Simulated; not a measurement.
# Ge2Tb2Ti2, a composed functional: a self-consistent calculation at fixed positions

Program: an electronic-structure code (development build), plane waves with its own PAW datasets. The cell is a known structure type with other elements put in, then strained and with its atoms displaced. It was generated, and needn't be a real material.

## Input

Lengths are in Å, energies in eV and positions fractional. Keys for the starting density, mixing and convergence are left out.

```yaml
crystal:
  lattice:
    - [3.987946, -0.090061, 0.035993]
    - [-0.090061, 4.250479, 0.148208]
    - [0.067745, 0.278955, 7.515631]
  atoms:
    - { symbol: Ge, position: [0.255764, 0.240622, 0.274746] }
    - { symbol: Ge, position: [0.737503, 0.757851, 0.74583] }
    - { symbol: Tb, position: [0.242028, 0.245968, 0.669897] }
    - { symbol: Tb, position: [0.734182, 0.736572, 0.364867] }
    - { symbol: Ti, position: [0.749871, 0.255099, 0.006225] }
    - { symbol: Ti, position: [0.23356, 0.78914, 0.997793] }
kpoints:
  mp_grid: { grid: [5, 4, 3], shift: [0.0, 0.5, 0.5] }
magnetization:
  spin_polarized: false
scf:
  occupations: { method: fermi_dirac }
  lower_state_search: "off"
hamiltonian:
  pseudopotentials: { kind: paw }
  xc: { exchange: { slater: 0.19, rpw86: 0.81 }, correlation: pbe }
basis:
  ecutwfc: 420
```

## Result

- Free energy: -33479.7396 eV per cell, -5579.9566 eV per atom (its zero depends on the PAW datasets)
- Energy extrapolated to zero smearing: -33478.8935 eV per cell
- Valence electrons: 90
- k-points at the start of the run: 30
- Spin: not polarised

Electrons near each atom are the smooth valence density's integral over a sphere (radii in Å: Ge 1.40, Tb 1.40, Ti 1.40). The spheres may overlap, only waves up to 11 Å⁻¹ are summed, and the values aren't ionic charges.

| Atom | Electrons |
|---|---|
| Ge 1 | 13.07 |
| Ge 2 | 13.15 |
| Tb 3 | 16.95 |
| Tb 4 | 16.90 |
| Ti 5 | 10.79 |
| Ti 6 | 10.82 |

Long-wave Fourier components of the smooth valence density, as its integral over the cell times exp(-iG·r), in electrons:

| h k l | d, Å | Re | Im |
|---|---|---|---|
| 0 0 1 | 7.500 | -0.20 | 2.04 |
| 0 1 0 | 4.239 | 2.39 | -0.33 |
| 1 0 0 | 3.985 | -1.07 | -0.04 |
| 0 1 1 | 3.811 | 2.17 | -0.13 |
| 0 0 2 | 3.750 | -13.3 | 4.36 |
| 0 1 -1 | 3.581 | 2.48 | -2.27 |
| 1 0 1 | 3.549 | 2.04 | 0.21 |
| 1 0 -1 | 3.490 | 0.93 | -1.99 |
| 1 -1 0 | 2.970 | 28.4 | -1.93 |
| 0 1 2 | 2.916 | -17.6 | 2.97 |
| 1 1 0 | 2.841 | -27.1 | -4.55 |
| 1 -1 -1 | 2.796 | -25.4 | -4.35 |
| 1 0 2 | 2.759 | -14.2 | 2.46 |
| 1 -1 1 | 2.729 | -29.0 | -1.05 |

This state isn't known to be the ground state.
